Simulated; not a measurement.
# Sb12Co4, PBE: a self-consistent calculation at fixed positions

Program: an electronic-structure code (development build), plane waves with its own PAW datasets. The cell is strained, with displaced atoms. It was generated, and needn't be a real material.

## Input

Lengths are in Å, energies in eV and positions fractional. Keys for the starting density, mixing and convergence are left out.

```yaml
crystal:
  lattice:
    - [-4.675151, 4.793974, 4.812572]
    - [4.583107, -4.439163, 4.365717]
    - [4.507937, 4.271949, -4.457761]
  atoms:
    - { symbol: Sb, position: [0.467584, 0.108123, 0.318833] }
    - { symbol: Sb, position: [0.831639, 0.171743, 0.675593] }
    - { symbol: Sb, position: [0.514947, 0.877985, 0.697735] }
    - { symbol: Sb, position: [0.170369, 0.837955, 0.346198] }
    - { symbol: Sb, position: [0.34739, 0.504041, 0.130763] }
    - { symbol: Sb, position: [0.68764, 0.817535, 0.156514] }
    - { symbol: Sb, position: [0.674634, 0.499568, 0.827851] }
    - { symbol: Sb, position: [0.30901, 0.188939, 0.866554] }
    - { symbol: Sb, position: [0.133881, 0.310421, 0.459843] }
    - { symbol: Sb, position: [0.1622, 0.640326, 0.796658] }
    - { symbol: Sb, position: [0.84535, 0.651505, 0.53288] }
    - { symbol: Sb, position: [0.851974, 0.33516, 0.187045] }
    - { symbol: Co, position: [0.494451, 0.486513, 0.486559] }
    - { symbol: Co, position: [0.018111, 0.014023, 0.526258] }
    - { symbol: Co, position: [0.504009, 0.994743, 0.01775] }
    - { symbol: Co, position: [0.037751, 0.530702, 0.011947] }
kpoints:
  mp_grid: { grid: [3, 3, 3], shift: [0.0, 0.0, 0.0] }
magnetization:
  spin_polarized: false
scf:
  occupations: { method: fermi_dirac }
  lower_state_search: "off"
hamiltonian:
  pseudopotentials: { kind: paw }
  xc: pbe
basis:
  ecutwfc: 420
```

## Result

- Free energy: -98317.8557 eV per cell, -6144.8660 eV per atom (its zero depends on the PAW datasets)
- Energy extrapolated to zero smearing: -98317.7987 eV per cell
- Valence electrons: 248
- k-points at the start of the run: 14
- Spin: not polarised

Electrons near each atom are the smooth valence density's integral over a sphere (radii in Å: Sb 1.40, Co 1.39). The spheres may overlap, only waves up to 11 Å⁻¹ are summed, and the values aren't ionic charges.

| Atom | Electrons |
|---|---|
| Sb 1 | 13.18 |
| Sb 2 | 13.12 |
| Sb 3 | 13.11 |
| Sb 4 | 13.20 |
| Sb 5 | 13.32 |
| Sb 6 | 13.14 |
| Sb 7 | 13.10 |
| Sb 8 | 13.27 |
| Sb 9 | 13.23 |
| Sb 10 | 13.25 |
| Sb 11 | 13.12 |
| Sb 12 | 13.15 |
| Co 13 | 16.70 |
| Co 14 | 17.01 |
| Co 15 | 17.05 |
| Co 16 | 16.98 |

Long-wave Fourier components of the smooth valence density, as the integral over the cell of the density times exp(-iG·r), in electrons:

| h k l | d, Å | Re | Im |
|---|---|---|---|
| 1 0 0 | 6.697 | -6.24 | -6.00 |
| 1 -1 0 | 6.526 | -14.3 | 2.32 |
| 1 0 -1 | 6.508 | -15.1 | -6.44 |
| 0 1 0 | 6.392 | -10.4 | -1.28 |
| 0 0 1 | 6.297 | -8.46 | 0.39 |
| 0 1 -1 | 6.199 | -12.9 | 6.30 |
| 1 1 -1 | 4.578 | -51.6 | 6.65 |
| 1 -1 -1 | 4.543 | -47.4 | 5.95 |
| 1 -1 1 | 4.521 | -46.9 | 8.91 |
| 2 0 -1 | 3.875 | -22.5 | 5.22 |
| 2 -1 0 | 3.861 | -10.1 | 1.40 |
| 2 -1 -1 | 3.830 | -17.1 | -9.89 |
| 1 1 0 | 3.778 | -18.4 | -2.10 |
| 1 0 1 | 3.742 | -22.3 | 1.52 |

This state isn't known to be the ground state. Spin polarisation was switched off, and a magnetic state may lie much lower.
